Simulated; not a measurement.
# Fe6Ga5Sc, r2SCAN: a self-consistent calculation at fixed positions

Program: an electronic-structure code (development build), plane waves with its own PAW datasets. The cell is a crystal's, with a point defect. It was generated, and needn't be a real material.

## Input

Lengths are in Å, energies in eV and positions fractional. Keys for the starting density, mixing and convergence are left out.

```yaml
crystal:
  lattice:
    - [-0.043782, -0.022409, 5.010579]
    - [4.230213, -4.367078, 2.487709]
    - [4.291871, 4.384577, -2.561402]
  atoms:
    - { symbol: Fe, position: [0.485823, 0.767155, 0.761532] }
    - { symbol: Fe, position: [0.491095, 0.237842, 0.247685] }
    - { symbol: Ga, position: [0.343618, 0.168102, 0.850743] }
    - { symbol: Ga, position: [0.999663, 0.34006, 0.333177] }
    - { symbol: Ga, position: [0.023694, 0.666261, 0.669228] }
    - { symbol: Sc, position: [0.999478, 0.00821, 0.014144] }
    - { symbol: Ga, position: [0.351917, 0.653472, 0.358257] }
    - { symbol: Ga, position: [0.654303, 0.348339, 0.660744] }
    - { symbol: Fe, position: [0.498631, 0.006033, 0.508175] }
    - { symbol: Fe, position: [0.00036, 0.0102, 0.494072] }
    - { symbol: Fe, position: [0.500736, 0.505922, 0.009273] }
    - { symbol: Fe, position: [0.991894, 0.495972, 0.006169] }
kpoints:
  mp_grid: { grid: [4, 3, 3], shift: [0.5, 0.5, 0.0] }
magnetization:
  spin_polarized: false
scf:
  occupations: { method: fermi_dirac }
  lower_state_search: "off"
hamiltonian:
  pseudopotentials: { kind: paw }
  xc: r2scan
basis:
  ecutwfc: 500
```

## Result

- Free energy: -48002.0782 eV per cell, -4000.1732 eV per atom (its zero depends on the PAW datasets)
- Energy extrapolated to zero smearing: -48001.7263 eV per cell
- Valence electrons: 172
- k-points at the start of the run: 18
- Spin: not polarised

Electrons near each atom are the smooth valence density's integral over a sphere (radii in Å: Fe 1.40, Ga 1.40, Sc 1.40). The spheres may overlap, only waves up to 11 Å⁻¹ are summed, and the values aren't ionic charges.

| Atom | Electrons |
|---|---|
| Fe 1 | 15.84 |
| Fe 2 | 15.86 |
| Ga 3 | 12.29 |
| Ga 4 | 12.23 |
| Ga 5 | 12.13 |
| Sc 6 | 9.32 |
| Ga 7 | 12.18 |
| Ga 8 | 12.22 |
| Fe 9 | 15.81 |
| Fe 10 | 15.81 |
| Fe 11 | 15.82 |
| Fe 12 | 15.79 |

Long-wave Fourier components of the smooth valence density, as its integral over the cell times exp(-iG·r), in electrons:

| h k l | d, Å | Re | Im |
|---|---|---|---|
| 0 0 1 | 6.110 | -7.62 | 8.23 |
| 0 1 0 | 6.085 | -7.85 | -11.7 |
| 0 1 -1 | 4.364 | -8.95 | -9.72 |
| 1 1 -1 | 4.362 | -15.3 | 5.14 |
| 1 0 -1 | 4.352 | 5.10 | 3.58 |
| 1 0 0 | 4.329 | -16.0 | -11.5 |
| 1 1 0 | 4.286 | 6.96 | -1.46 |
| 0 1 1 | 4.261 | -50.8 | 0.70 |
| 1 1 -2 | 3.097 | -6.33 | 6.13 |
| 1 0 -2 | 3.074 | 4.47 | 8.67 |
| 1 -1 0 | 3.067 | -8.80 | -7.13 |
| 1 2 -1 | 3.067 | -7.07 | 12.2 |
| 1 -1 -1 | 3.056 | 6.45 | -3.44 |
| 0 0 2 | 3.055 | 11.1 | 7.23 |

This state isn't known to be the ground state.
